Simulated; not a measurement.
# YbZn, a composed functional: a self-consistent calculation at fixed positions

Program: an electronic-structure code (development build), plane waves with its own PAW datasets. The cell is a known structure type with other elements put in, then strained and with its atoms displaced. It was generated, and needn't be a real material.

## Input

Lengths are in Å, energies in eV and positions fractional. Keys for the starting density, mixing and convergence are left out.

```yaml
crystal:
  lattice:
    - [3.671956, -0.000557, 0.003771]
    - [-0.000557, 3.646819, 0.008122]
    - [0.003771, 0.008122, 3.672628]
  atoms:
    - { symbol: Yb, position: [0.956604, 0.02483, 0.001115] }
    - { symbol: Zn, position: [0.49588, 0.497779, 0.542735] }
kpoints:
  mp_grid: { grid: [5, 5, 5], shift: [0.0, 0.0, 0.0] }
magnetization:
  spin_polarized: false
scf:
  occupations: { method: cold, width: 0.0153 }
  lower_state_search: "off"
hamiltonian:
  pseudopotentials: { kind: paw }
  xc: { exchange: { pbe: 0.18, rpw86: 0.82 }, correlation: pbe }
basis:
  ecutwfc: 420
```

## Result

- Free energy: -17195.5793 eV per cell, -8597.7896 eV per atom (its zero depends on the PAW datasets)
- Energy extrapolated to zero smearing: -17195.5792 eV per cell
- Valence electrons: 36
- k-points at the start of the run: 63
- Spin: not polarised

Electrons near each atom are the smooth valence density's integral over a sphere (radii in Å: Yb 1.40, Zn 1.40). The spheres may overlap, only waves up to 11 Å⁻¹ are summed, and the values aren't ionic charges.

| Atom | Electrons |
|---|---|
| Yb 1 | 22.02 |
| Zn 2 | 11.17 |

Long-wave Fourier components of the smooth valence density, as its integral over the cell times exp(-iG·r), in electrons:

| h k l | d, Å | Re | Im |
|---|---|---|---|
| 0 0 1 | 3.673 | 9.20 | 2.37 |
| 1 0 0 | 3.672 | 8.19 | 4.68 |
| 0 1 0 | 3.647 | 8.61 | -2.96 |
| 1 0 1 | 2.599 | 21.9 | 2.07 |
| 1 0 -1 | 2.594 | 21.7 | 6.36 |
| 0 1 1 | 2.594 | 22.2 | -4.36 |
| 1 -1 0 | 2.588 | 21.3 | 6.29 |
| 1 1 0 | 2.587 | 22.5 | 2.04 |
| 0 1 -1 | 2.582 | 22.1 | -0.07 |
| 1 1 1 | 2.120 | 6.21 | 2.90 |
| 1 -1 -1 | 2.117 | 5.17 | 3.54 |
| 1 -1 1 | 2.114 | 5.20 | 6.88 |
| 1 1 -1 | 2.111 | 6.29 | -0.44 |
| 0 0 2 | 1.836 | 15.9 | -3.18 |

This state isn't known to be the ground state.
